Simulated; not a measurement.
# Ag4Lu, PBE: a self-consistent calculation at fixed positions

Program: an electronic-structure code (development build), plane waves with its own PAW datasets. The cell is strained, with displaced atoms. It was generated, and needn't be a real material.

## Input

Lengths are in Å, energies in eV and positions fractional. Keys for the starting density, mixing and convergence are left out.

```yaml
crystal:
  lattice:
    - [0.003005, 0.009257, 4.131301]
    - [3.321798, -3.304701, 2.060636]
    - [3.305093, 3.291001, -2.055816]
  atoms:
    - { symbol: Ag, position: [0.333394, 0.762137, 0.573984] }
    - { symbol: Ag, position: [0.207237, 0.37297, 0.8515] }
    - { symbol: Ag, position: [0.566207, 0.167597, 0.427618] }
    - { symbol: Ag, position: [0.740877, 0.610957, 0.182247] }
    - { symbol: Lu, position: [0.969776, 0.022063, 0.003343] }
kpoints:
  mp_grid: { grid: [5, 4, 4], shift: [0.5, 0.5, 0.0] }
magnetization:
  spin_polarized: false
scf:
  occupations: { method: fermi_dirac }
  lower_state_search: "off"
hamiltonian:
  pseudopotentials: { kind: paw }
  xc: pbe
basis:
  ecutwfc: 420
```

## Result

- Free energy: -45095.0725 eV per cell, -9019.0145 eV per atom (its zero depends on the PAW datasets)
- Energy extrapolated to zero smearing: -45095.0415 eV per cell
- Valence electrons: 101
- k-points at the start of the run: 40
- Spin: not polarised

Electrons near each atom are the smooth valence density's integral over a sphere (radii in Å: Ag 1.40, Lu 1.40). The spheres may overlap, only waves up to 11 Å⁻¹ are summed, and the values aren't ionic charges.

| Atom | Electrons |
|---|---|
| Ag 1 | 18.14 |
| Ag 2 | 18.21 |
| Ag 3 | 18.19 |
| Ag 4 | 18.19 |
| Lu 5 | 23.03 |

Long-wave Fourier components of the smooth valence density, as its integral over the cell times exp(-iG·r), in electrons:

| h k l | d, Å | Re | Im |
|---|---|---|---|
| 0 1 0 | 4.688 | 6.53 | -2.02 |
| 0 0 1 | 4.668 | 8.43 | -2.00 |
| 1 0 0 | 3.510 | 1.42 | -2.46 |
| 1 1 0 | 3.508 | 8.14 | 2.47 |
| 1 0 -1 | 3.503 | 6.39 | 1.21 |
| 1 1 -1 | 3.495 | 4.78 | -8.25 |
| 0 1 1 | 3.313 | 5.54 | -7.19 |
| 0 1 -1 | 3.302 | -3.31 | -5.20 |
| 1 -1 -1 | 2.410 | 54.7 | 11.6 |
| 1 -1 0 | 2.410 | 8.69 | 4.48 |
| 1 2 0 | 2.409 | 49.8 | 18.3 |
| 1 1 1 | 2.408 | -4.30 | -1.39 |
| 1 0 1 | 2.406 | 52.4 | 9.67 |
| 1 2 -1 | 2.403 | 12.7 | -8.82 |

This state isn't known to be the ground state.
